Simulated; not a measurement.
# P2S2, PBE: a self-consistent calculation at fixed positions

Program: an electronic-structure code (development build), plane waves with its own PAW datasets. The cell is disordered. It was generated, and needn't be a real material.

## Input

Lengths are in Å, energies in eV and positions fractional. Keys for the starting density, mixing and convergence are left out.

```yaml
crystal:
  lattice:
    - [4.711065, 0.470457, -0.262311]
    - [0.211678, 4.610764, 0.241688]
    - [-0.138126, 0.348361, 4.170885]
  atoms:
    - { symbol: P, position: [0.403059, 0.314771, 0.14316] }
    - { symbol: P, position: [0.409884, 0.775007, 0.57812] }
    - { symbol: S, position: [0.851519, 0.669731, 0.106833] }
    - { symbol: S, position: [0.820855, 0.218815, 0.69497] }
kpoints:
  mp_grid: { grid: [4, 4, 4], shift: [0.0, 0.5, 0.5] }
magnetization:
  spin_polarized: false
scf:
  occupations: { method: fermi_dirac }
  lower_state_search: "off"
hamiltonian:
  pseudopotentials: { kind: paw }
  xc: pbe
basis:
  ecutwfc: 420
```

## Result

- Free energy: -3310.5865 eV per cell, -827.6466 eV per atom (its zero depends on the PAW datasets)
- Energy extrapolated to zero smearing: -3310.5244 eV per cell
- Valence electrons: 22
- k-points at the start of the run: 32
- Spin: not polarised

Electrons near each atom are the smooth valence density's integral over a sphere (radii in Å: P 1.39, S 1.32). The spheres may overlap, only waves up to 11 Å⁻¹ are summed, and the values aren't ionic charges.

| Atom | Electrons |
|---|---|
| P 1 | 3.80 |
| P 2 | 3.78 |
| S 3 | 4.90 |
| S 4 | 4.89 |

Long-wave Fourier components of the smooth valence density, as its integral over the cell times exp(-iG·r), in electrons:

| h k l | d, Å | Re | Im |
|---|---|---|---|
| 1 0 0 | 4.670 | -0.90 | 3.70 |
| 0 1 0 | 4.526 | -1.92 | -0.21 |
| 0 0 1 | 4.129 | 0.95 | 0.35 |
| 1 1 0 | 3.534 | 0.39 | -0.22 |
| 0 1 1 | 3.301 | -0.08 | 2.31 |
| 1 0 -1 | 3.260 | 2.76 | 0.58 |
| 1 -1 0 | 3.026 | -0.66 | -0.41 |
| 1 0 1 | 2.950 | -0.02 | 1.43 |
| 0 1 -1 | 2.849 | -3.29 | -1.29 |
| 1 1 1 | 2.737 | -0.74 | 5.82 |
| 1 -1 -1 | 2.656 | 5.52 | 0.19 |
| 1 1 -1 | 2.635 | -4.56 | -1.42 |
| 2 0 0 | 2.335 | -0.70 | 3.79 |
| 1 -1 1 | 2.270 | -0.45 | -3.75 |

This state isn't known to be the ground state.
